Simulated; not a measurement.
# Ba4Mg2Al6, r2SCAN: a self-consistent calculation at fixed positions

Program: an electronic-structure code (development build), plane waves with its own PAW datasets. The cell is a known structure type with other elements put in, then strained and with its atoms displaced. It was generated, and needn't be a real material.

## Input

Lengths are in Å, energies in eV and positions fractional. Keys for the starting density, mixing and convergence are left out.

```yaml
crystal:
  lattice:
    - [6.612933, 0.014816, 0.133311]
    - [-3.293636, 5.659934, -0.124741]
    - [0.212212, -0.106768, 10.392411]
  atoms:
    - { symbol: Ba, position: [0.391426, 0.679709, 0.059678] }
    - { symbol: Ba, position: [0.684214, 0.291948, 0.561066] }
    - { symbol: Ba, position: [0.357229, 0.706175, 0.440585] }
    - { symbol: Ba, position: [0.627444, 0.315818, 0.951633] }
    - { symbol: Mg, position: [0.018183, 0.031699, 0.985523] }
    - { symbol: Mg, position: [0.012, 0.020755, 0.502123] }
    - { symbol: Al, position: [0.823662, 0.657295, 0.256965] }
    - { symbol: Al, position: [0.190008, 0.845752, 0.767354] }
    - { symbol: Al, position: [0.283027, 0.111738, 0.265184] }
    - { symbol: Al, position: [0.201773, 0.323357, 0.743511] }
    - { symbol: Al, position: [0.840301, 0.164565, 0.225919] }
    - { symbol: Al, position: [0.69262, 0.826245, 0.738489] }
kpoints:
  mp_grid: { grid: [3, 3, 2], shift: [0.0, 0.5, 0.0] }
magnetization:
  spin_polarized: false
scf:
  occupations: { method: fermi_dirac }
  lower_state_search: "off"
hamiltonian:
  pseudopotentials: { kind: paw }
  xc: r2scan
basis:
  ecutwfc: 500
```

## Result

- Free energy: -30953.6021 eV per cell, -2579.4668 eV per atom (its zero depends on the PAW datasets)
- Energy extrapolated to zero smearing: -30953.4584 eV per cell
- Valence electrons: 78
- k-points at the start of the run: 10
- Spin: not polarised

Electrons near each atom are the smooth valence density's integral over a sphere (radii in Å: Ba 1.40, Mg 1.40, Al 1.40). The spheres may overlap, only waves up to 11 Å⁻¹ are summed, and the values aren't ionic charges.

| Atom | Electrons |
|---|---|
| Ba 1 | 7.37 |
| Ba 2 | 7.36 |
| Ba 3 | 7.37 |
| Ba 4 | 7.37 |
| Mg 5 | 8.82 |
| Mg 6 | 8.82 |
| Al 7 | 1.71 |
| Al 8 | 1.72 |
| Al 9 | 1.74 |
| Al 10 | 1.73 |
| Al 11 | 1.73 |
| Al 12 | 1.72 |

Long-wave Fourier components of the smooth valence density, as its integral over the cell times exp(-iG·r), in electrons:

| h k l | d, Å | Re | Im |
|---|---|---|---|
| 0 0 1 | 10.384 | 0.22 | 0.51 |
| 1 0 0 | 5.722 | 2.08 | -0.49 |
| 1 -1 0 | 5.696 | 6.37 | 2.41 |
| 0 1 0 | 5.666 | 10.4 | -2.72 |
| 0 0 2 | 5.192 | 26.4 | 0.44 |
| 1 -1 1 | 5.093 | 8.76 | 0.15 |
| 1 0 1 | 5.065 | -6.43 | 0.69 |
| 0 1 -1 | 5.018 | -7.91 | -1.75 |
| 1 0 -1 | 4.960 | 1.26 | -1.45 |
| 0 1 1 | 4.931 | 4.18 | 0.01 |
| 1 -1 -1 | 4.901 | -1.06 | -1.33 |
| 1 -1 2 | 3.927 | 8.69 | 3.58 |
| 1 0 2 | 3.893 | 7.57 | 0.89 |
| 0 1 -2 | 3.868 | 9.98 | -4.64 |

This state isn't known to be the ground state.
